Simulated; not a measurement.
# ReO6Sr2ErC, PBE: a self-consistent calculation at fixed positions

Program: an electronic-structure code (development build), plane waves with its own PAW datasets. The cell is a crystal's, with a point defect. It was generated, and needn't be a real material.

## Input

Lengths are in Å, energies in eV and positions fractional. Keys for the starting density, mixing and convergence are left out.

```yaml
crystal:
  lattice:
    - [0.003678, 4.2583, 4.237111]
    - [4.250173, 0.001413, 4.239376]
    - [4.249485, 4.259877, 0.002101]
  atoms:
    - { symbol: Re, position: [0.997297, 0.011619, 0.014204] }
    - { symbol: O, position: [0.751821, 0.262691, 0.251287] }
    - { symbol: O, position: [0.24916, 0.742834, 0.261995] }
    - { symbol: O, position: [0.243935, 0.770864, 0.742428] }
    - { symbol: O, position: [0.738299, 0.256112, 0.749791] }
    - { symbol: O, position: [0.260801, 0.247891, 0.750583] }
    - { symbol: O, position: [0.74104, 0.748763, 0.255562] }
    - { symbol: Sr, position: [0.266452, 0.24661, 0.248119] }
    - { symbol: Sr, position: [0.73084, 0.747428, 0.749734] }
    - { symbol: Er, position: [0.485056, 0.499302, 0.519612] }
    - { symbol: C, position: [0.32708, 0.93773, 0.079788] }
kpoints:
  mp_grid: { grid: [4, 4, 4], shift: [0.0, 0.5, 0.0] }
magnetization:
  spin_polarized: false
scf:
  occupations: { method: fermi_dirac }
  lower_state_search: "off"
hamiltonian:
  pseudopotentials: { kind: paw }
  xc: pbe
total_charge: 1
basis:
  ecutwfc: 420
```

## Result

- Free energy: -33710.8996 eV per cell, -3064.6272 eV per atom (its zero depends on the PAW datasets)
- Energy extrapolated to zero smearing: -33710.6058 eV per cell
- Valence electrons: 96
- k-points at the start of the run: 32
- Spin: not polarised

Electrons near each atom are the smooth valence density's integral over a sphere (radii in Å: Re 1.40, O 0.95, Sr 1.40, Er 1.40, C 1.06). The spheres may overlap, only waves up to 11 Å⁻¹ are summed, and the values aren't ionic charges.

| Atom | Electrons |
|---|---|
| Re 1 | 13.55 |
| O 2 | 5.59 |
| O 3 | 6.05 |
| O 4 | 5.59 |
| O 5 | 5.58 |
| O 6 | 5.65 |
| O 7 | 5.56 |
| Sr 8 | 8.00 |
| Sr 9 | 7.97 |
| Er 10 | 20.66 |
| C 11 | 4.78 |

Long-wave Fourier components of the smooth valence density, as its integral over the cell times exp(-iG·r), in electrons:

| h k l | d, Å | Re | Im |
|---|---|---|---|
| 1 1 1 | 4.908 | -8.43 | -3.46 |
| 0 1 0 | 4.906 | -3.91 | 0.06 |
| 0 0 1 | 4.904 | -4.66 | -0.09 |
| 1 0 0 | 4.902 | -10.6 | -4.15 |
| 1 0 1 | 4.258 | 23.4 | -3.11 |
| 0 1 1 | 4.248 | 28.4 | -3.99 |
| 1 1 0 | 4.237 | 25.0 | -2.80 |
| 1 1 2 | 3.009 | 20.4 | -4.27 |
| 1 -1 0 | 3.006 | 21.1 | -1.11 |
| 0 1 -1 | 3.004 | 24.5 | 2.10 |
| 2 1 1 | 3.004 | 21.6 | 1.59 |
| 1 2 1 | 3.002 | 21.9 | -2.08 |
| 1 0 -1 | 2.998 | 22.2 | 2.33 |
| 2 1 2 | 2.567 | -8.42 | 0.88 |

This state isn't known to be the ground state.
